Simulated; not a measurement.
# Sc2Cl2, r2SCAN: a self-consistent calculation at fixed positions

Program: an electronic-structure code (development build), plane waves with its own PAW datasets. The cell is a known structure type with other elements put in, at an estimated volume. It was generated, and needn't be a real material.

## Input

Lengths are in Å, energies in eV and positions fractional. Keys for the starting density, mixing and convergence are left out.

```yaml
crystal:
  lattice:
    - [3.397328, 0.0, 0.0]
    - [-1.698664, 2.942178, 0.0]
    - [-1.698664, 0.980726, 9.074475]
  atoms:
    - { symbol: Sc, position: [0.2092, 0.7908, 0.6276] }
    - { symbol: Sc, position: [0.7908, 0.2092, 0.3724] }
    - { symbol: Cl, position: [0.3917, 0.6083, 0.1751] }
    - { symbol: Cl, position: [0.6083, 0.3917, 0.8249] }
kpoints:
  mp_grid: { grid: [6, 6, 2], shift: [0.0, 0.0, 0.0] }
magnetization:
  spin_polarized: false
scf:
  occupations: { method: fermi_dirac }
  lower_state_search: "off"
hamiltonian:
  pseudopotentials: { kind: paw }
  xc: r2scan
basis:
  ecutwfc: 500
```

## Result

- Free energy: -6454.5000 eV per cell, -1613.6250 eV per atom (its zero depends on the PAW datasets)
- Energy extrapolated to zero smearing: -6454.4069 eV per cell
- Valence electrons: 36
- k-points at the start of the run: 26
- Spin: not polarised

Electrons near each atom are the smooth valence density's integral over a sphere (radii in Å: Sc 1.40, Cl 1.28). The spheres may overlap, only waves up to 11 Å⁻¹ are summed, and the values aren't ionic charges.

| Atom | Electrons |
|---|---|
| Sc 1 | 9.49 |
| Sc 2 | 9.49 |
| Cl 3 | 6.25 |
| Cl 4 | 6.25 |

Long-wave Fourier components of the smooth valence density, as its integral over the cell times exp(-iG·r), in electrons:

| h k l | d, Å | Re | Im |
|---|---|---|---|
| 0 0 1 | 9.075 | -8.22 | 0.00 |
| 0 0 2 | 4.537 | -6.41 | 0.00 |
| 0 0 3 | 3.025 | 2.14 | 0.00 |
| 0 1 0 | 2.925 | -2.15 | 0.00 |
| 1 0 0 | 2.925 | -2.15 | 0.00 |
| 1 -1 -1 | 2.925 | -2.15 | 0.00 |
| 0 1 1 | 2.876 | -9.11 | 0.00 |
| 1 0 -1 | 2.876 | -9.11 | 0.00 |
| 1 -1 0 | 2.876 | -9.11 | 0.00 |
| 0 1 -1 | 2.701 | 0.53 | 0.00 |
| 1 0 1 | 2.701 | 0.53 | 0.00 |
| 1 -1 -2 | 2.701 | 0.53 | 0.00 |
| 0 1 2 | 2.588 | 15.8 | 0.00 |
| 1 0 -2 | 2.588 | 15.8 | 0.00 |

This state isn't known to be the ground state.
